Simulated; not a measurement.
# MgNiF6, PBE: a self-consistent calculation at fixed positions

Program: an electronic-structure code (development build), plane waves with its own PAW datasets. The cell is a known structure type with other elements put in, at an estimated volume. It was generated, and needn't be a real material.

## Input

Lengths are in Å, energies in eV and positions fractional. Keys for the starting density, mixing and convergence are left out.

```yaml
crystal:
  lattice:
    - [2.505663, 4.339934, 0.0]
    - [-2.505663, 4.339934, 0.0]
    - [0.0, -2.893286, 4.488715]
  atoms:
    - { symbol: Mg, position: [0.5, 0.5, 0.5] }
    - { symbol: Ni, position: [0.0, 0.0, 0.0] }
    - { symbol: F, position: [0.239, 0.619, 0.76] }
    - { symbol: F, position: [0.902, 0.239, 0.76] }
    - { symbol: F, position: [0.619, 0.902, 0.76] }
    - { symbol: F, position: [0.761, 0.381, 0.24] }
    - { symbol: F, position: [0.098, 0.761, 0.24] }
    - { symbol: F, position: [0.381, 0.098, 0.24] }
kpoints:
  mp_grid: { grid: [4, 4, 4], shift: [0.0, 0.0, 0.0] }
magnetization:
  spin_polarized: false
scf:
  occupations: { method: fermi_dirac, width: 0.0315 }
  lower_state_search: "off"
hamiltonian:
  pseudopotentials: { kind: paw }
  xc: pbe
basis:
  ecutwfc: 420
```

## Result

- Free energy: -12614.3455 eV per cell, -1576.7932 eV per atom (its zero depends on the PAW datasets)
- Energy extrapolated to zero smearing: -12614.3455 eV per cell
- Valence electrons: 70
- k-points at the start of the run: 14
- Spin: not polarised

Electrons near each atom are the smooth valence density's integral over a sphere (radii in Å: Mg 1.40, Ni 1.38, F 0.96). The spheres may overlap, only waves up to 11 Å⁻¹ are summed, and the values aren't ionic charges.

| Atom | Electrons |
|---|---|
| Mg 1 | 9.51 |
| Ni 2 | 18.33 |
| F 3 | 6.64 |
| F 4 | 6.64 |
| F 5 | 6.64 |
| F 6 | 6.64 |
| F 7 | 6.64 |
| F 8 | 6.64 |

Long-wave Fourier components of the smooth valence density, as its integral over the cell times exp(-iG·r), in electrons:

| h k l | d, Å | Re | Im |
|---|---|---|---|
| 0 0 1 | 4.489 | 9.56 | 0.00 |
| 1 0 0 | 4.131 | 8.87 | 0.00 |
| 0 1 0 | 4.131 | 8.87 | 0.00 |
| 1 1 -1 | 4.131 | 8.87 | 0.00 |
| 0 1 -1 | 3.648 | 25.0 | 0.00 |
| 1 0 -1 | 3.648 | 25.0 | 0.00 |
| 1 1 0 | 3.648 | 25.0 | 0.00 |
| 1 0 1 | 2.660 | 16.6 | 0.00 |
| 0 1 1 | 2.660 | 16.6 | 0.00 |
| 1 1 -2 | 2.660 | 16.6 | 0.00 |
| 1 -1 0 | 2.506 | 4.51 | 0.00 |
| 2 1 -1 | 2.506 | 4.51 | 0.00 |
| 1 2 -1 | 2.506 | 4.51 | 0.00 |
| 0 1 -2 | 2.288 | 4.08 | 0.00 |

This state isn't known to be the ground state.
